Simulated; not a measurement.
# NaRb3Be2F7, a composed functional: a self-consistent calculation at fixed positions

Program: an electronic-structure code (development build), plane waves with its own PAW datasets. The cell is a crystal's, with a point defect. It was generated, and needn't be a real material.

## Input

Lengths are in Å, energies in eV and positions fractional. Keys for the starting density, mixing and convergence are left out.

```yaml
crystal:
  lattice:
    - [5.68368, 0.017846, 0.014753]
    - [-2.826385, 4.891486, -0.08464]
    - [0.019204, -0.116127, 7.548022]
  atoms:
    - { symbol: Na, position: [0.962288, 0.985105, 0.011484] }
    - { symbol: Rb, position: [0.987156, 0.992933, 0.506084] }
    - { symbol: Rb, position: [0.326022, 0.646765, 0.14514] }
    - { symbol: Rb, position: [0.660138, 0.329546, 0.866654] }
    - { symbol: Be, position: [0.356942, 0.696511, 0.761795] }
    - { symbol: Be, position: [0.635895, 0.310513, 0.289621] }
    - { symbol: F, position: [0.320812, 0.670118, 0.560068] }
    - { symbol: F, position: [0.664789, 0.328773, 0.480414] }
    - { symbol: F, position: [0.199228, 0.86035, 0.820418] }
    - { symbol: F, position: [0.212021, 0.355848, 0.835314] }
    - { symbol: F, position: [0.644858, 0.841763, 0.820202] }
    - { symbol: F, position: [0.794754, 0.175518, 0.170952] }
    - { symbol: F, position: [0.347643, 0.160793, 0.193555] }
kpoints:
  mp_grid: { grid: [4, 4, 3], shift: [0.0, 0.0, 0.0] }
magnetization:
  spin_polarized: false
scf:
  occupations: { method: tetrahedron }
  lower_state_search: "off"
hamiltonian:
  pseudopotentials: { kind: paw }
  xc: { exchange: slater, correlation: pbe }
basis:
  ecutwfc: 420
```

## Result

- Free energy: -16517.0459 eV per cell, -1270.5420 eV per atom (its zero depends on the PAW datasets)
- Valence electrons: 89
- k-points at the start of the run: 26
- Spin: not polarised

Electrons near each atom are the smooth valence density's integral over a sphere (radii in Å: Na 1.40, Rb 1.40, Be 1.31, F 0.96). The spheres may overlap, only waves up to 11 Å⁻¹ are summed, and the values aren't ionic charges.

| Atom | Electrons |
|---|---|
| Na 1 | 8.58 |
| Rb 2 | 7.42 |
| Rb 3 | 7.47 |
| Rb 4 | 7.49 |
| Be 5 | 5.25 |
| Be 6 | 4.58 |
| F 7 | 6.70 |
| F 8 | 6.72 |
| F 9 | 6.69 |
| F 10 | 6.67 |
| F 11 | 6.75 |
| F 12 | 6.69 |
| F 13 | 6.70 |

Long-wave Fourier components of the smooth valence density, as its integral over the cell times exp(-iG·r), in electrons:

| h k l | d, Å | Re | Im |
|---|---|---|---|
| 0 0 1 | 7.545 | 12.1 | 6.82 |
| 1 0 0 | 4.930 | -2.27 | -4.64 |
| 1 -1 0 | 4.902 | 0.49 | 5.26 |
| 0 1 0 | 4.899 | 10.1 | -5.38 |
| 0 1 -1 | 4.168 | 18.6 | 0.22 |
| 1 -1 1 | 4.149 | 2.37 | 6.63 |
| 1 0 -1 | 4.148 | -0.14 | -1.57 |
| 1 0 1 | 4.106 | 6.41 | -0.98 |
| 1 -1 -1 | 4.074 | 7.64 | 1.80 |
| 0 1 1 | 4.051 | -4.24 | -4.73 |
| 0 0 2 | 3.773 | 1.01 | 2.08 |
| 0 1 -2 | 3.035 | -0.20 | 3.39 |
| 1 -1 2 | 3.019 | 13.8 | 2.57 |
| 1 0 -2 | 3.012 | 14.0 | 7.25 |

This state isn't known to be the ground state.
